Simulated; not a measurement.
# K4F10Sb2, PBEsol: a self-consistent calculation at fixed positions

Program: an electronic-structure code (development build), plane waves with its own PAW datasets. The cell is strained, with displaced atoms. It was generated, and needn't be a real material.

## Input

Lengths are in Å, energies in eV and positions fractional. Keys for the starting density, mixing and convergence are left out.

```yaml
crystal:
  lattice:
    - [6.370116, -0.020135, -0.034761]
    - [3.207072, -6.908234, -0.041945]
    - [0.036126, -0.023351, -6.579757]
  atoms:
    - { symbol: K, position: [0.752398, 0.510426, 0.756267] }
    - { symbol: K, position: [0.248651, 0.49555, 0.258064] }
    - { symbol: F, position: [0.361573, 0.764747, 0.993628] }
    - { symbol: F, position: [0.682276, 0.241738, 0.459541] }
    - { symbol: F, position: [0.101384, 0.233346, 0.025787] }
    - { symbol: F, position: [0.89093, 0.736601, 0.536913] }
    - { symbol: F, position: [0.641711, 0.226966, 0.022729] }
    - { symbol: F, position: [0.34796, 0.777684, 0.52436] }
    - { symbol: F, position: [0.874772, 0.758667, 0.96566] }
    - { symbol: F, position: [0.139509, 0.227228, 0.443706] }
    - { symbol: F, position: [0.217656, 0.535664, 0.744259] }
    - { symbol: F, position: [0.763313, 0.468361, 0.244252] }
    - { symbol: K, position: [0.540867, 0.8923, 0.239004] }
    - { symbol: K, position: [0.443683, 0.13079, 0.708103] }
    - { symbol: Sb, position: [0.091464, 0.814661, 0.73506] }
    - { symbol: Sb, position: [0.908977, 0.200827, 0.23635] }
kpoints:
  mp_grid: { grid: [3, 3, 3], shift: [0.5, 0.0, 0.0] }
magnetization:
  spin_polarized: false
scf:
  occupations: { method: fermi_dirac }
  lower_state_search: "off"
hamiltonian:
  pseudopotentials: { kind: paw }
  xc: pbesol
basis:
  ecutwfc: 420
```

## Result

- Free energy: -26897.6098 eV per cell, -1681.1006 eV per atom (its zero depends on the PAW datasets)
- Energy extrapolated to zero smearing: -26897.6098 eV per cell
- Valence electrons: 136
- k-points at the start of the run: 14
- Spin: not polarised

Electrons near each atom are the smooth valence density's integral over a sphere (radii in Å: K 1.40, F 0.96, Sb 1.40). The spheres may overlap, only waves up to 11 Å⁻¹ are summed, and the values aren't ionic charges.

| Atom | Electrons |
|---|---|
| K 1 | 7.81 |
| K 2 | 7.80 |
| F 3 | 6.65 |
| F 4 | 6.74 |
| F 5 | 6.75 |
| F 6 | 6.69 |
| F 7 | 6.68 |
| F 8 | 6.70 |
| F 9 | 6.67 |
| F 10 | 6.71 |
| F 11 | 6.73 |
| F 12 | 6.78 |
| K 13 | 7.85 |
| K 14 | 7.84 |
| Sb 15 | 13.19 |
| Sb 16 | 13.76 |

Long-wave Fourier components of the smooth valence density, as the integral over the cell of the density times exp(-iG·r), in electrons:

| h k l | d, Å | Re | Im |
|---|---|---|---|
| 0 1 0 | 6.898 | -3.55 | -0.74 |
| 0 0 1 | 6.579 | -0.94 | -2.12 |
| 1 1 0 | 5.797 | 9.62 | -3.08 |
| 1 0 0 | 5.769 | 13.3 | 0.02 |
| 0 1 1 | 4.778 | -25.6 | -0.90 |
| 0 1 -1 | 4.744 | 25.3 | -0.20 |
| 1 1 1 | 4.378 | -19.6 | -3.28 |
| 1 0 1 | 4.353 | 14.0 | 5.19 |
| 1 0 -1 | 4.323 | -14.1 | 2.25 |
| 1 1 -1 | 4.322 | 21.2 | -1.11 |
| 1 2 0 | 3.740 | -13.2 | -3.13 |
| 1 -1 0 | 3.717 | -17.7 | -1.85 |
| 0 2 0 | 3.449 | -37.2 | -1.87 |
| 0 0 2 | 3.290 | -8.81 | -5.02 |

This state isn't known to be the ground state.
